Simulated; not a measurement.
# Sm2Cl4, PBE +U: a self-consistent calculation at fixed positions

Program: an electronic-structure code (development build), plane waves with its own PAW datasets. The cell is a known structure type with other elements put in, at an estimated volume. It was generated, and needn't be a real material.

## Input

Lengths are in Å, energies in eV and positions fractional. Keys for the starting density, mixing and convergence are left out.

```yaml
crystal:
  lattice:
    - [3.48692111, 3.48692111, 0.0]
    - [-3.48692111, 3.48692111, 0.0]
    - [0.0, 0.0, 6.97384221]
  atoms:
    - { symbol: Sm, position: [0.0, 0.0, 0.0], spin: 6.0 }
    - { symbol: Sm, position: [0.5, 0.5, 0.5], spin: 6.0 }
    - { symbol: Cl, position: [0.5, 0.0, 0.25] }
    - { symbol: Cl, position: [0.0, 0.5, 0.75] }
    - { symbol: Cl, position: [0.5, 0.0, 0.75] }
    - { symbol: Cl, position: [0.0, 0.5, 0.25] }
kpoints:
  mp_grid: { grid: [4, 4, 3], shift: [0.5, 0.5, 0.0] }
magnetization:
  spin_polarized: true
scf:
  occupations: { method: gaussian, width: 0.0136 }
hamiltonian:
  pseudopotentials: { kind: paw }
  xc: pbe
  hubbard:
    projectors: all-electron-ortho-atomic
    sites: [{ species: Sm, l: f, u_eff: 5.81 }]
basis:
  ecutwfc: 420
```

## Result

- Free energy: -20820.7485 eV per cell, -3470.1247 eV per atom (its zero depends on the PAW datasets)
- Energy extrapolated to zero smearing: -20820.7485 eV per cell
- Valence electrons: 60
- k-points at the start of the run: 6
- Spin: collinear
- Total spin moment of the cell: about 12.0 μB

Electrons near each atom are the smooth valence density's integral over a sphere (radii in Å: Sm 1.40, Cl 1.28). The spheres may overlap, only waves up to 11 Å⁻¹ are summed, and the values aren't ionic charges. The spin moments are the program's own, from other spheres that don't overlap.

| Atom | Electrons | Spin moment, μB |
|---|---|---|
| Sm 1 | 13.75 | 5.89 |
| Sm 2 | 13.75 | 5.89 |
| Cl 3 | 6.26 | -0.01 |
| Cl 4 | 6.26 | -0.01 |
| Cl 5 | 6.26 | -0.01 |
| Cl 6 | 6.26 | -0.01 |

Long-wave Fourier components of the smooth valence density, as the integral over the cell of the density times exp(-iG·r), in electrons:

| h k l | d, Å | Re | Im |
|---|---|---|---|
| 0 1 1 | 4.026 | 22.1 | 0.00 |
| 0 1 -1 | 4.026 | 22.1 | 0.00 |
| 1 0 1 | 4.026 | 22.1 | 0.00 |
| 1 0 -1 | 4.026 | 22.1 | 0.00 |
| 1 1 0 | 3.487 | 2.95 | 0.00 |
| 1 -1 0 | 3.487 | 2.95 | 0.00 |
| 0 0 2 | 3.487 | 2.95 | 0.00 |
| 0 2 0 | 2.466 | 24.5 | 0.00 |
| 2 0 0 | 2.466 | 24.5 | 0.00 |
| 1 1 2 | 2.466 | 24.5 | 0.00 |
| 1 1 -2 | 2.466 | 24.5 | 0.00 |
| 1 -1 2 | 2.466 | 24.5 | 0.00 |
| 1 -1 -2 | 2.466 | 24.5 | 0.00 |
| 1 2 1 | 2.103 | 11.6 | 0.00 |

This state isn't known to be the ground state. An open f shell has many self-consistent states, and a run often ends in a higher one.
